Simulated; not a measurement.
# Mn2P2, LDA +U: a self-consistent calculation at fixed positions

Program: an electronic-structure code (development build), plane waves with its own PAW datasets. The cell is a known structure type with other elements put in, at an estimated volume. It was generated, and needn't be a real material.

## Input

Lengths are in Å, energies in eV and positions fractional. Keys for the starting density, mixing and convergence are left out.

```yaml
crystal:
  lattice:
    - [5.13230838, 2.56615419, 2.56615419]
    - [2.56615419, 5.13230838, 2.56615419]
    - [2.56615419, 2.56615419, 5.13230838]
  atoms:
    - { symbol: Mn, position: [0.0, 0.0, 0.0], spin: 4.0 }
    - { symbol: Mn, position: [0.5, 0.5, 0.5], spin: 4.0 }
    - { symbol: P, position: [0.25, 0.25, 0.25] }
    - { symbol: P, position: [0.75, 0.75, 0.75] }
kpoints:
  mp_grid: { grid: [6, 6, 6], shift: [0.5, 0.5, 0.5] }
magnetization:
  spin_polarized: true
scf:
  occupations: { method: fermi_dirac, width: 0.029 }
hamiltonian:
  pseudopotentials: { kind: paw }
  xc: lda
  hubbard:
    projectors: all-electron-ortho-atomic
    sites: [{ species: Mn, l: d, u_eff: 4.06 }]
basis:
  ecutwfc: 420
```

## Result

- Free energy: -9130.6246 eV per cell, -2282.6562 eV per atom (its zero depends on the PAW datasets)
- Energy extrapolated to zero smearing: -9130.6227 eV per cell
- Valence electrons: 40
- k-points at the start of the run: 28
- Spin: collinear
- Total spin moment of the cell: about 8.1 μB

Electrons near each atom are the smooth valence density's integral over a sphere (radii in Å: Mn 1.40, P 1.39). The spheres may overlap, only waves up to 11 Å⁻¹ are summed, and the values aren't ionic charges. The spin moments are the program's own, from other spheres that don't overlap.

| Atom | Electrons | Spin moment, μB |
|---|---|---|
| Mn 1 | 14.15 | 4.09 |
| Mn 2 | 14.15 | 4.09 |
| P 3 | 4.56 | -0.26 |
| P 4 | 4.56 | -0.26 |

Long-wave Fourier components of the smooth valence density, as the integral over the cell of the density times exp(-iG·r), in electrons:

| h k l | d, Å | Re | Im |
|---|---|---|---|
| 0 1 1 | 2.963 | 17.0 | 0.00 |
| 1 0 1 | 2.963 | 17.0 | 0.00 |
| 1 1 0 | 2.963 | 17.0 | 0.00 |
| 2 2 2 | 2.963 | 17.0 | 0.00 |
| 1 1 2 | 2.566 | 20.9 | 0.00 |
| 1 2 1 | 2.566 | 20.9 | 0.00 |
| 2 1 1 | 2.566 | 20.9 | 0.00 |
| 3 2 3 | 1.815 | 13.7 | 0.00 |
| 0 1 -1 | 1.815 | 13.7 | 0.00 |
| 1 0 -1 | 1.815 | 13.7 | 0.00 |
| 1 -1 0 | 1.815 | 13.7 | 0.00 |
| 2 3 3 | 1.815 | 13.7 | 0.00 |
| 3 3 2 | 1.815 | 13.7 | 0.00 |
| 0 0 2 | 1.547 | 11.3 | 0.00 |

This state isn't known to be the ground state.
